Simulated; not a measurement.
# Cs4Sb2Ag2Cl12, a composed functional: a self-consistent calculation at fixed positions

Program: an electronic-structure code (development build), plane waves with its own PAW datasets. The cell is strained, with displaced atoms. It was generated, and needn't be a real material.

## Input

Lengths are in Å, energies in eV and positions fractional. Keys for the starting density, mixing and convergence are left out.

```yaml
crystal:
  lattice:
    - [-5.173784, 10.315581, 5.097745]
    - [5.164883, -0.028187, 5.145217]
    - [5.162291, 5.164841, -0.025595]
  atoms:
    - { symbol: Cs, position: [0.126605, 0.379275, 0.241227] }
    - { symbol: Cs, position: [0.620191, 0.874695, 0.257069] }
    - { symbol: Cs, position: [0.376578, 0.121094, 0.744706] }
    - { symbol: Cs, position: [0.87881, 0.618022, 0.745146] }
    - { symbol: Sb, position: [0.002562, 0.009465, 0.984506] }
    - { symbol: Sb, position: [0.507082, 0.51563, 0.998249] }
    - { symbol: Ag, position: [0.240606, 0.746665, 0.509213] }
    - { symbol: Ag, position: [0.755373, 0.24884, 0.503294] }
    - { symbol: Cl, position: [0.380112, 0.626854, 0.241809] }
    - { symbol: Cl, position: [0.874317, 0.121129, 0.253049] }
    - { symbol: Cl, position: [0.128602, 0.884999, 0.231225] }
    - { symbol: Cl, position: [0.621368, 0.378635, 0.246848] }
    - { symbol: Cl, position: [0.129214, 0.86781, 0.763268] }
    - { symbol: Cl, position: [0.618002, 0.381097, 0.746824] }
    - { symbol: Cl, position: [0.383639, 0.62328, 0.761055] }
    - { symbol: Cl, position: [0.88063, 0.132035, 0.727195] }
    - { symbol: Cl, position: [0.129305, 0.37549, 0.739039] }
    - { symbol: Cl, position: [0.619259, 0.862479, 0.745778] }
    - { symbol: Cl, position: [0.378421, 0.140782, 0.242238] }
    - { symbol: Cl, position: [0.870763, 0.641401, 0.252893] }
kpoints:
  mp_grid: { grid: [2, 3, 3], shift: [0.5, 0.0, 0.5] }
magnetization:
  spin_polarized: false
scf:
  occupations: { method: fermi_dirac }
  lower_state_search: "off"
hamiltonian:
  pseudopotentials: { kind: paw }
  xc: { exchange: r2scan, correlation: pbesol }
basis:
  ecutwfc: 500
```

## Result

- Free energy: -64093.9159 eV per cell, -3204.6958 eV per atom (its zero depends on the PAW datasets)
- Energy extrapolated to zero smearing: -64093.9159 eV per cell
- Valence electrons: 188
- k-points at the start of the run: 9
- Spin: not polarised

Electrons near each atom are the smooth valence density's integral over a sphere (radii in Å: Cs 1.40, Sb 1.40, Ag 1.40, Cl 1.28). The spheres may overlap, only waves up to 11 Å⁻¹ are summed, and the values aren't ionic charges.

| Atom | Electrons |
|---|---|
| Cs 1 | 6.69 |
| Cs 2 | 6.69 |
| Cs 3 | 6.70 |
| Cs 4 | 6.69 |
| Sb 5 | 12.90 |
| Sb 6 | 13.07 |
| Ag 7 | 17.99 |
| Ag 8 | 18.02 |
| Cl 9 | 6.31 |
| Cl 10 | 6.29 |
| Cl 11 | 6.29 |
| Cl 12 | 6.32 |
| Cl 13 | 6.32 |
| Cl 14 | 6.30 |
| Cl 15 | 6.31 |
| Cl 16 | 6.32 |
| Cl 17 | 6.32 |
| Cl 18 | 6.35 |
| Cl 19 | 6.29 |
| Cl 20 | 6.29 |

Long-wave Fourier components of the smooth valence density, as its integral over the cell times exp(-iG·r), in electrons:

| h k l | d, Å | Re | Im |
|---|---|---|---|
| 1 0 0 | 11.885 | 0.18 | -0.27 |
| 1 0 1 | 6.245 | -0.80 | -1.02 |
| 0 1 0 | 6.227 | -1.06 | 0.91 |
| 0 1 1 | 6.220 | -1.01 | 1.75 |
| 1 -1 0 | 5.979 | -6.84 | 1.29 |
| 0 0 1 | 5.975 | -8.48 | 2.54 |
| 2 0 0 | 5.943 | -6.21 | -2.25 |
| 1 1 1 | 5.936 | -5.16 | -0.86 |
| 2 0 1 | 5.168 | 55.0 | -0.49 |
| 1 -1 -1 | 5.166 | 55.0 | 0.93 |
| 1 1 0 | 5.146 | 55.0 | -2.37 |
| 2 -1 0 | 4.750 | -3.83 | 0.69 |
| 1 0 -1 | 4.739 | -3.05 | -3.13 |
| 2 1 1 | 4.710 | -3.38 | 1.34 |

This state isn't known to be the ground state.
